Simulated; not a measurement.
# Ta2Sb2, r2SCAN: a self-consistent calculation at fixed positions

Program: an electronic-structure code (development build), plane waves with its own PAW datasets. The cell is a known structure type with other elements put in, at an estimated volume. It was generated, and needn't be a real material.

## Input

Lengths are in Å, energies in eV and positions fractional. Keys for the starting density, mixing and convergence are left out.

```yaml
crystal:
  lattice:
    - [0.0, 3.629602, 0.0]
    - [3.629602, 0.0, 0.0]
    - [1.814801, 1.814801, -6.207383]
  atoms:
    - { symbol: Ta, position: [0.0, 0.0, 0.0] }
    - { symbol: Ta, position: [0.75, 0.25, 0.5] }
    - { symbol: Sb, position: [0.5, 0.5, 0.0] }
    - { symbol: Sb, position: [0.25, 0.75, 0.5] }
kpoints:
  mp_grid: { grid: [5, 5, 3], shift: [0.5, 0.5, 0.0] }
magnetization:
  spin_polarized: false
scf:
  occupations: { method: fermi_dirac }
  lower_state_search: "off"
hamiltonian:
  pseudopotentials: { kind: paw }
  xc: r2scan
basis:
  ecutwfc: 500
```

## Result

- Free energy: -32882.9510 eV per cell, -8220.7378 eV per atom (its zero depends on the PAW datasets)
- Energy extrapolated to zero smearing: -32882.9240 eV per cell
- Valence electrons: 56
- k-points at the start of the run: 24
- Spin: not polarised

Electrons near each atom are the smooth valence density's integral over a sphere (radii in Å: Ta 1.40, Sb 1.40). The spheres may overlap, only waves up to 11 Å⁻¹ are summed, and the values aren't ionic charges.

| Atom | Electrons |
|---|---|
| Ta 1 | 11.43 |
| Ta 2 | 11.43 |
| Sb 3 | 13.60 |
| Sb 4 | 13.60 |

Long-wave Fourier components of the smooth valence density, as its integral over the cell times exp(-iG·r), in electrons:

| h k l | d, Å | Re | Im |
|---|---|---|---|
| 0 1 0 | 3.484 | -2.19 | 2.19 |
| 0 1 1 | 3.484 | -2.19 | -2.19 |
| 1 0 0 | 3.484 | -2.19 | -2.19 |
| 1 0 1 | 3.484 | -2.19 | 2.19 |
| 0 0 2 | 3.104 | 31.9 | 0.00 |
| 0 1 2 | 2.729 | -2.38 | 2.38 |
| 0 1 -1 | 2.729 | -2.38 | -2.38 |
| 1 0 2 | 2.729 | -2.38 | -2.38 |
| 1 0 -1 | 2.729 | -2.38 | 2.38 |
| 1 1 0 | 2.372 | 23.5 | 0.00 |
| 1 1 2 | 2.372 | 23.6 | 0.00 |
| 1 -1 1 | 2.372 | 23.5 | 0.00 |
| 1 -1 -1 | 2.372 | 23.5 | 0.00 |
| 0 1 3 | 2.049 | -2.45 | -2.45 |

This state isn't known to be the ground state.
